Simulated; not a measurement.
# Cu2F2, r2SCAN +U: a self-consistent calculation at fixed positions

Program: an electronic-structure code (development build), plane waves with its own PAW datasets. The cell is a known structure type with other elements put in, at an estimated volume. It was generated, and needn't be a real material.

## Input

Lengths are in Å, energies in eV and positions fractional. Keys for the starting density, mixing and convergence are left out.

```yaml
crystal:
  lattice:
    - [2.42538638, 1.77239949, 0.0]
    - [2.42538638, -1.77239949, 0.0]
    - [0.89018257, 0.0, -5.23365831]
  atoms:
    - { symbol: Cu, position: [0.4968, 0.0032, 0.0] }
    - { symbol: Cu, position: [0.0032, 0.4968, 0.5] }
    - { symbol: F, position: [0.4056, 0.5714, 0.7463] }
    - { symbol: F, position: [0.5714, 0.4056, 0.2463] }
kpoints:
  mp_grid: { grid: [6, 6, 4], shift: [0.5, 0.5, 0.0] }
magnetization:
  spin_polarized: false
scf:
  occupations: { method: fermi_dirac }
hamiltonian:
  pseudopotentials: { kind: paw }
  xc: r2scan
  hubbard:
    projectors: all-electron-ortho-atomic
    sites: [{ species: Cu, l: d, u_eff: 2.56 }]
basis:
  ecutwfc: 500
```

## Result

- Free energy: -14879.5771 eV per cell, -3719.8943 eV per atom (its zero depends on the PAW datasets)
- Energy extrapolated to zero smearing: -14879.5685 eV per cell
- Valence electrons: 52
- k-points at the start of the run: 45
- Spin: not polarised

Electrons near each atom are the smooth valence density's integral over a sphere (radii in Å: Cu 1.40, F 0.96). The spheres may overlap, only waves up to 11 Å⁻¹ are summed, and the values aren't ionic charges.

| Atom | Electrons |
|---|---|
| Cu 1 | 18.70 |
| Cu 2 | 18.70 |
| F 3 | 6.77 |
| F 4 | 6.77 |

Eigenvalues of the Hubbard occupation matrices (for one spin):

- Cu 1 3d: 0.96 0.98 1.00 1.00 1.00
- Cu 2 3d: 0.96 0.98 1.00 1.00 1.00

Long-wave Fourier components of the smooth valence density, as its integral over the cell times exp(-iG·r), in electrons:

| h k l | d, Å | Re | Im |
|---|---|---|---|
| 0 1 0 | 2.848 | -9.12 | -1.24 |
| 1 0 0 | 2.848 | -9.12 | -1.24 |
| 0 0 2 | 2.617 | 17.4 | -0.47 |
| 0 1 1 | 2.613 | 22.4 | -0.48 |
| 1 0 1 | 2.613 | -22.4 | 0.48 |
| 0 1 -1 | 2.403 | 30.9 | 0.23 |
| 1 0 -1 | 2.403 | -30.9 | -0.23 |
| 1 1 0 | 2.391 | -16.8 | 1.36 |
| 0 1 2 | 2.030 | 7.00 | 0.36 |
| 1 0 2 | 2.030 | 7.00 | 0.36 |
| 1 1 2 | 1.934 | -30.1 | -1.45 |
| 0 1 -2 | 1.838 | 6.30 | -0.28 |
| 1 0 -2 | 1.838 | 6.30 | -0.28 |
| 1 -1 0 | 1.772 | -17.4 | 0.00 |

This state isn't known to be the ground state.
